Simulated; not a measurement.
# B6Pu, PBE: a self-consistent calculation at fixed positions

Program: an electronic-structure code (development build), plane waves with its own PAW datasets. The cell matches entry 2310112 of the Crystallography Open Database, at 1.035 times its volume per atom.

## Input

Lengths are in Å, energies in eV and positions fractional. Keys for the starting density, mixing and convergence are left out.

```yaml
crystal:
  lattice:
    - [4.18767392, 0.0, 0.0]
    - [0.0, 4.18767392, 0.0]
    - [0.0, 0.0, 4.18767392]
  atoms:
    - { symbol: B, position: [0.207, 0.5, 0.5] }
    - { symbol: B, position: [0.5, 0.207, 0.5] }
    - { symbol: B, position: [0.793, 0.5, 0.5] }
    - { symbol: B, position: [0.5, 0.793, 0.5] }
    - { symbol: B, position: [0.5, 0.5, 0.207] }
    - { symbol: B, position: [0.5, 0.5, 0.793] }
    - { symbol: Pu, position: [0.0, 0.0, 0.0] }
kpoints:
  mp_grid: { grid: [4, 4, 4], shift: [0.0, 0.0, 0.0] }
magnetization:
  spin_polarized: true
scf:
  occupations: { method: fermi_dirac }
hamiltonian:
  pseudopotentials: { kind: paw }
  xc: pbe
basis:
  ecutwfc: 420
```

## Result

- Free energy: -16009.8412 eV per cell, -2287.1202 eV per atom (its zero depends on the PAW datasets)
- Energy extrapolated to zero smearing: -16009.7362 eV per cell
- Valence electrons: 34
- k-points at the start of the run: 10
- Spin: collinear
- Total spin moment of the cell: about 5.5 μB

Electrons near each atom are the smooth valence density's integral over a sphere (radii in Å: B 1.15, Pu 1.40). The spheres may overlap, only waves up to 11 Å⁻¹ are summed, and the values aren't ionic charges. The spin moments are the program's own, from other spheres that don't overlap.

| Atom | Electrons | Spin moment, μB |
|---|---|---|
| B 1 | 3.57 | 0.00 |
| B 2 | 3.57 | 0.00 |
| B 3 | 3.57 | 0.00 |
| B 4 | 3.57 | 0.00 |
| B 5 | 3.57 | 0.00 |
| B 6 | 3.57 | 0.00 |
| Pu 7 | 13.20 | 5.15 |

Long-wave Fourier components of the smooth valence density, as the integral over the cell of the density times exp(-iG·r), in electrons:

| h k l | d, Å | Re | Im |
|---|---|---|---|
| 0 0 1 | 4.188 | 3.33 | 0.00 |
| 0 1 0 | 4.188 | 3.33 | 0.00 |
| 1 0 0 | 4.188 | 3.33 | 0.00 |
| 0 1 1 | 2.961 | 8.66 | 0.00 |
| 0 1 -1 | 2.961 | 8.66 | 0.00 |
| 1 0 1 | 2.961 | 8.66 | 0.00 |
| 1 0 -1 | 2.961 | 8.66 | 0.00 |
| 1 1 0 | 2.961 | 8.66 | 0.00 |
| 1 -1 0 | 2.961 | 8.66 | 0.00 |
| 1 1 1 | 2.418 | 6.99 | 0.00 |
| 1 1 -1 | 2.418 | 6.99 | 0.00 |
| 1 -1 1 | 2.418 | 6.99 | 0.00 |
| 1 -1 -1 | 2.418 | 6.99 | 0.00 |
| 0 0 2 | 2.094 | 5.51 | 0.00 |

This state isn't known to be the ground state. An open f shell has many self-consistent states, and a run often ends in a higher one.
